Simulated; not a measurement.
# Pb3Lu, PBEsol: a self-consistent calculation at fixed positions

Program: an electronic-structure code (development build), plane waves with its own PAW datasets. The cell is a crystal's, with a point defect. It was generated, and needn't be a real material.

## Input

Lengths are in Å, energies in eV and positions fractional. Keys for the starting density, mixing and convergence are left out.

```yaml
crystal:
  lattice:
    - [4.841975, 0.033511, -0.030157]
    - [0.033511, 4.853306, -0.001546]
    - [-0.030157, -0.001546, 4.840655]
  atoms:
    - { symbol: Pb, position: [0.999491, 0.502707, 0.461021] }
    - { symbol: Lu, position: [0.461533, 0.075199, 0.581881] }
    - { symbol: Pb, position: [0.511008, 0.509494, 0.008496] }
    - { symbol: Pb, position: [0.970794, 0.001191, 0.999273] }
kpoints:
  mp_grid: { grid: [4, 4, 4], shift: [0.0, 0.0, 0.0] }
magnetization:
  spin_polarized: false
scf:
  occupations: { method: tetrahedron }
  lower_state_search: "off"
hamiltonian:
  pseudopotentials: { kind: paw }
  xc: pbesol
basis:
  ecutwfc: 420
```

## Result

- Free energy: -49876.6489 eV per cell, -12469.1622 eV per atom (its zero depends on the PAW datasets)
- Valence electrons: 67
- k-points at the start of the run: 36
- Spin: not polarised

Electrons near each atom are the smooth valence density's integral over a sphere (radii in Å: Pb 1.40, Lu 1.40). The spheres may overlap, only waves up to 11 Å⁻¹ are summed, and the values aren't ionic charges.

| Atom | Electrons |
|---|---|
| Pb 1 | 12.07 |
| Lu 2 | 22.80 |
| Pb 3 | 12.09 |
| Pb 4 | 12.08 |

Long-wave Fourier components of the smooth valence density, as its integral over the cell times exp(-iG·r), in electrons:

| h k l | d, Å | Re | Im |
|---|---|---|---|
| 0 1 0 | 4.853 | 8.04 | -8.88 |
| 1 0 0 | 4.841 | -9.88 | -2.33 |
| 0 0 1 | 4.840 | -7.29 | 7.28 |
| 1 1 0 | 3.451 | -9.56 | 4.77 |
| 1 0 -1 | 3.445 | 4.90 | 16.4 |
| 0 1 -1 | 3.428 | -10.1 | -3.02 |
| 0 1 1 | 3.426 | -1.66 | 18.2 |
| 1 -1 0 | 3.404 | -5.44 | -10.7 |
| 1 0 1 | 3.402 | 9.28 | -4.42 |
| 1 1 -1 | 2.822 | 36.4 | 3.50 |
| 1 1 1 | 2.798 | 32.3 | -9.57 |
| 1 -1 -1 | 2.796 | 25.8 | 15.5 |
| 1 -1 1 | 2.773 | 36.1 | 5.91 |
| 0 2 0 | 2.426 | 25.9 | -13.0 |

This state isn't known to be the ground state.
